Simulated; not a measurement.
# BaMg2Li2C2, PBEsol: a self-consistent calculation at fixed positions

Program: an electronic-structure code (development build), plane waves with its own PAW datasets. The cell is a known structure type with other elements put in, at an estimated volume. It was generated, and needn't be a real material.

## Input

Lengths are in Å, energies in eV and positions fractional. Keys for the starting density, mixing and convergence are left out.

```yaml
crystal:
  lattice:
    - [4.309765, 0.0, 0.0]
    - [-2.154883, 3.732367, 0.0]
    - [0.0, -2.488241, 8.151162]
  atoms:
    - { symbol: Ba, position: [0.0, 0.0, 0.0] }
    - { symbol: Mg, position: [0.86435, 0.7287, 0.59305] }
    - { symbol: Mg, position: [0.13565, 0.2713, 0.40695] }
    - { symbol: Li, position: [0.4296, 0.8592, 0.2888] }
    - { symbol: Li, position: [0.5704, 0.1408, 0.7112] }
    - { symbol: C, position: [0.75706, 0.51412, 0.27118] }
    - { symbol: C, position: [0.24294, 0.48588, 0.72882] }
kpoints:
  mp_grid: { grid: [5, 5, 3], shift: [0.0, 0.5, 0.0] }
magnetization:
  spin_polarized: false
scf:
  occupations: { method: methfessel_paxton, width: 0.2308 }
  lower_state_search: "off"
hamiltonian:
  pseudopotentials: { kind: paw }
  xc: pbesol
basis:
  ecutwfc: 420
```

## Result

- Free energy: -10582.3708 eV per cell, -1511.7673 eV per atom (its zero depends on the PAW datasets)
- Energy extrapolated to zero smearing: -10582.3728 eV per cell
- Valence electrons: 44
- k-points at the start of the run: 24
- Spin: not polarised

Electrons near each atom are the smooth valence density's integral over a sphere (radii in Å: Ba 1.40, Mg 1.40, Li 1.40, C 1.06). The spheres may overlap, only waves up to 11 Å⁻¹ are summed, and the values aren't ionic charges.

| Atom | Electrons |
|---|---|
| Ba 1 | 7.37 |
| Mg 2 | 8.92 |
| Mg 3 | 8.92 |
| Li 4 | 2.78 |
| Li 5 | 2.78 |
| C 6 | 3.27 |
| C 7 | 3.27 |

Long-wave Fourier components of the smooth valence density, as its integral over the cell times exp(-iG·r), in electrons:

| h k l | d, Å | Re | Im |
|---|---|---|---|
| 0 0 1 | 8.151 | -9.58 | 0.00 |
| 0 0 2 | 4.076 | 1.46 | 0.00 |
| 1 0 0 | 3.690 | 11.4 | 0.00 |
| 0 1 -1 | 3.690 | 11.4 | 0.00 |
| 1 -1 0 | 3.690 | 11.4 | 0.00 |
| 0 1 0 | 3.570 | -0.66 | 0.00 |
| 1 0 -1 | 3.570 | -0.67 | 0.00 |
| 1 -1 1 | 3.570 | -0.67 | 0.00 |
| 0 1 -2 | 3.186 | -5.90 | 0.00 |
| 1 -1 -1 | 3.186 | -5.89 | 0.00 |
| 1 0 1 | 3.186 | -5.89 | 0.00 |
| 0 1 1 | 2.967 | 0.40 | 0.00 |
| 1 0 -2 | 2.967 | 0.40 | 0.00 |
| 1 -1 2 | 2.967 | 0.40 | 0.00 |

This state isn't known to be the ground state.
